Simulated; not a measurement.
# Cs2Hg2Br5, PBE: a self-consistent calculation at fixed positions

Program: an electronic-structure code (development build), plane waves with its own PAW datasets. The cell is a crystal's, with a point defect. It was generated, and needn't be a real material.

## Input

Lengths are in Å, energies in eV and positions fractional. Keys for the starting density, mixing and convergence are left out.

```yaml
crystal:
  lattice:
    - [11.505035, 0.341434, 0.038679]
    - [0.170717, 5.720125, 0.055537]
    - [0.019339, 0.055537, 5.483637]
  atoms:
    - { symbol: Cs, position: [0.981502, 0.030965, 0.003855] }
    - { symbol: Cs, position: [0.499575, 0.014104, 0.981098] }
    - { symbol: Hg, position: [0.258201, 0.533211, 0.504526] }
    - { symbol: Hg, position: [0.752461, 0.534947, 0.535251] }
    - { symbol: Br, position: [0.997172, 0.547182, 0.517759] }
    - { symbol: Br, position: [0.249865, 0.018036, 0.451508] }
    - { symbol: Br, position: [0.724404, 0.041933, 0.479564] }
    - { symbol: Br, position: [0.24981, 0.544041, 0.98182] }
    - { symbol: Br, position: [0.750502, 0.534853, 0.01605] }
kpoints:
  mp_grid: { grid: [2, 3, 4], shift: [0.0, 0.5, 0.0] }
magnetization:
  spin_polarized: false
scf:
  occupations: { method: fermi_dirac, width: 0.1246 }
  lower_state_search: "off"
hamiltonian:
  pseudopotentials: { kind: paw }
  xc: pbe
total_charge: 1
basis:
  ecutwfc: 420
```

## Result

- Free energy: -52896.8677 eV per cell, -5877.4297 eV per atom (its zero depends on the PAW datasets)
- Energy extrapolated to zero smearing: -52896.8209 eV per cell
- Valence electrons: 92
- k-points at the start of the run: 14
- Spin: not polarised

Electrons near each atom are the smooth valence density's integral over a sphere (radii in Å: Cs 1.40, Hg 1.40, Br 1.40). The spheres may overlap, only waves up to 11 Å⁻¹ are summed, and the values aren't ionic charges.

| Atom | Electrons |
|---|---|
| Cs 1 | 6.66 |
| Cs 2 | 6.66 |
| Hg 3 | 18.37 |
| Hg 4 | 18.37 |
| Br 5 | 5.98 |
| Br 6 | 5.97 |
| Br 7 | 5.98 |
| Br 8 | 5.99 |
| Br 9 | 6.01 |

Long-wave Fourier components of the smooth valence density, as its integral over the cell times exp(-iG·r), in electrons:

| h k l | d, Å | Re | Im |
|---|---|---|---|
| 1 0 0 | 11.490 | 4.96 | 0.99 |
| 2 0 0 | 5.745 | -38.1 | 2.26 |
| 0 1 0 | 5.712 | -26.0 | 7.74 |
| 0 0 1 | 5.483 | -26.3 | 3.16 |
| 1 1 0 | 5.240 | -4.51 | 1.34 |
| 1 -1 0 | 4.998 | -6.28 | -0.74 |
| 1 0 1 | 4.960 | -6.60 | 0.70 |
| 1 0 -1 | 4.937 | -0.76 | 0.90 |
| 2 1 0 | 4.176 | 34.4 | -9.51 |
| 0 1 1 | 3.994 | 24.5 | -10.7 |
| 2 0 1 | 3.978 | 33.6 | -0.81 |
| 2 0 -1 | 3.954 | 34.1 | 1.40 |
| 2 -1 0 | 3.935 | 34.5 | 4.51 |
| 0 1 -1 | 3.917 | 26.7 | 0.31 |

This state isn't known to be the ground state.
